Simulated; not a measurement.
# Cu2O4Cr2, PBE +U: a self-consistent calculation at fixed positions

Program: an electronic-structure code (development build), plane waves with its own PAW datasets. The cell matches entry 8104065 of the Crystallography Open Database, at 1.008 times its volume per atom.

## Input

Lengths are in Å, energies in eV and positions fractional. Keys for the starting density, mixing and convergence are left out.

```yaml
crystal:
  lattice:
    - [2.98167858, 0.0, 0.0]
    - [-1.49083929, 2.58220985, 0.0]
    - [0.0, 0.0, 11.42943371]
  atoms:
    - { symbol: Cu, position: [0.3333, 0.6667, 0.25], spin: 1.0 }
    - { symbol: Cu, position: [0.6666, 0.3333, 0.75], spin: -1.0 }
    - { symbol: O, position: [0.3333, 0.6667, 0.0881], spin: 0.0 }
    - { symbol: O, position: [0.6666, 0.3333, 0.5881], spin: 0.0 }
    - { symbol: O, position: [0.3333, 0.6667, 0.4119], spin: 0.0 }
    - { symbol: O, position: [0.6667, 0.3334, 0.9119], spin: 0.0 }
    - { symbol: Cr, position: [0.0, 0.0, 0.0], spin: 3.0 }
    - { symbol: Cr, position: [0.0, 0.0, 0.5], spin: -3.0 }
kpoints:
  mp_grid: { grid: [7, 7, 2], shift: [0.0, 0.0, 0.5] }
magnetization:
  spin_polarized: true
scf:
  occupations: { method: fermi_dirac }
hamiltonian:
  pseudopotentials: { kind: paw }
  xc: pbe
  hubbard:
    projectors: all-electron-ortho-atomic
    sites:
      - { species: Cr, l: d, u_eff: 2.28 }
      - { species: Cu, l: d, u_eff: 5.65 }
basis:
  ecutwfc: 420
```

## Result

- Free energy: -22272.9780 eV per cell, -2784.1222 eV per atom (its zero depends on the PAW datasets)
- Energy extrapolated to zero smearing: -22272.9780 eV per cell
- Valence electrons: 90
- k-points at the start of the run: 49
- Spin: collinear
- Total spin moment of the cell: about 0.0 μB

Electrons near each atom are the smooth valence density's integral over a sphere (radii in Å: Cu 1.40, O 0.95, Cr 1.40). The spheres may overlap, only waves up to 11 Å⁻¹ are summed, and the values aren't ionic charges. The spin moments are the program's own, from other spheres that don't overlap.

| Atom | Electrons | Spin moment, μB |
|---|---|---|
| Cu 1 | 18.97 | 0.00 |
| Cu 2 | 18.97 | 0.00 |
| O 3 | 5.77 | -0.03 |
| O 4 | 5.77 | 0.03 |
| O 5 | 5.77 | 0.03 |
| O 6 | 5.77 | -0.03 |
| Cr 7 | 14.02 | 2.46 |
| Cr 8 | 14.02 | -2.46 |

Long-wave Fourier components of the smooth valence density, as its integral over the cell times exp(-iG·r), in electrons:

| h k l | d, Å | Re | Im |
|---|---|---|---|
| 0 0 2 | 5.715 | -0.60 | 0.00 |
| 0 0 4 | 2.857 | 36.2 | 0.00 |
| 0 1 0 | 2.582 | -4.79 | 0.00 |
| 1 0 0 | 2.582 | -4.80 | -0.01 |
| 1 -1 0 | 2.582 | -4.80 | -0.01 |
| 0 1 1 | 2.519 | 30.2 | 0.00 |
| 0 1 -1 | 2.519 | -30.2 | 0.00 |
| 1 0 1 | 2.519 | -30.2 | -0.01 |
| 1 0 -1 | 2.519 | 30.2 | 0.01 |
| 1 -1 1 | 2.519 | 30.2 | 0.01 |
| 1 -1 -1 | 2.519 | -30.2 | -0.01 |
| 0 1 2 | 2.353 | 25.0 | 0.00 |
| 0 1 -2 | 2.353 | 25.0 | 0.00 |
| 1 0 2 | 2.353 | 25.1 | 0.01 |

This state isn't known to be the ground state.
